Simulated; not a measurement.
# Lu2As2O8, PBE: a self-consistent calculation at fixed positions

Program: an electronic-structure code (development build), plane waves with its own PAW datasets. The cell is strained, with displaced atoms. It was generated, and needn't be a real material.

## Input

Lengths are in Å, energies in eV and positions fractional. Keys for the starting density, mixing and convergence are left out.

```yaml
crystal:
  lattice:
    - [-3.43042, 3.463625, 3.069917]
    - [3.464101, -3.457852, 3.101061]
    - [3.394571, 3.422004, -3.063475]
  atoms:
    - { symbol: Lu, position: [0.874179, 0.114696, 0.749326] }
    - { symbol: Lu, position: [0.120694, 0.869856, 0.249955] }
    - { symbol: As, position: [0.62676, 0.36984, 0.239803] }
    - { symbol: As, position: [0.373638, 0.614441, 0.741181] }
    - { symbol: O, position: [0.631713, 0.199767, 0.429775] }
    - { symbol: O, position: [0.200537, 0.269793, 0.544272] }
    - { symbol: O, position: [0.27431, 0.213823, 0.082723] }
    - { symbol: O, position: [0.190973, 0.626088, 0.93206] }
    - { symbol: O, position: [0.372728, 0.805069, 0.565294] }
    - { symbol: O, position: [0.797895, 0.355758, 0.062852] }
    - { symbol: O, position: [0.74414, 0.818722, 0.937301] }
    - { symbol: O, position: [0.799503, 0.746276, 0.426394] }
kpoints:
  mp_grid: { grid: [4, 4, 4], shift: [0.0, 0.5, 0.0] }
magnetization:
  spin_polarized: false
scf:
  occupations: { method: gaussian, width: 0.0284 }
  lower_state_search: "off"
hamiltonian:
  pseudopotentials: { kind: paw }
  xc: pbe
basis:
  ecutwfc: 420
```

## Result

- Free energy: -43723.8155 eV per cell, -3643.6513 eV per atom (its zero depends on the PAW datasets)
- Energy extrapolated to zero smearing: -43723.8155 eV per cell
- Valence electrons: 128
- k-points at the start of the run: 32
- Spin: not polarised

Electrons near each atom are the smooth valence density's integral over a sphere (radii in Å: Lu 1.40, As 1.40, O 0.95). The spheres may overlap, only waves up to 11 Å⁻¹ are summed, and the values aren't ionic charges.

| Atom | Electrons |
|---|---|
| Lu 1 | 23.08 |
| Lu 2 | 23.07 |
| As 3 | 17.28 |
| As 4 | 16.93 |
| O 5 | 5.85 |
| O 6 | 5.91 |
| O 7 | 5.89 |
| O 8 | 5.81 |
| O 9 | 5.85 |
| O 10 | 5.93 |
| O 11 | 5.83 |
| O 12 | 5.81 |

Long-wave Fourier components of the smooth valence density, as its integral over the cell times exp(-iG·r), in electrons:

| h k l | d, Å | Re | Im |
|---|---|---|---|
| 1 -1 0 | 4.885 | 1.29 | 1.13 |
| 0 0 1 | 4.834 | -0.29 | -1.56 |
| 0 1 0 | 4.612 | 11.5 | -0.16 |
| 1 0 0 | 4.600 | 11.1 | 0.79 |
| 0 1 -1 | 4.591 | -9.90 | -1.52 |
| 1 0 -1 | 4.562 | 11.4 | 1.90 |
| 1 -1 1 | 3.443 | -64.7 | -0.41 |
| 1 -1 -1 | 3.429 | 63.2 | -2.11 |
| 1 1 -1 | 3.085 | 1.18 | 0.49 |
| 1 -2 0 | 2.767 | 1.13 | 0.38 |
| 1 -2 1 | 2.766 | -0.65 | 1.68 |
| 2 -1 0 | 2.759 | 0.44 | -0.12 |
| 1 0 1 | 2.752 | -0.04 | 1.28 |
| 0 1 1 | 2.751 | -1.12 | -0.49 |

This state isn't known to be the ground state.
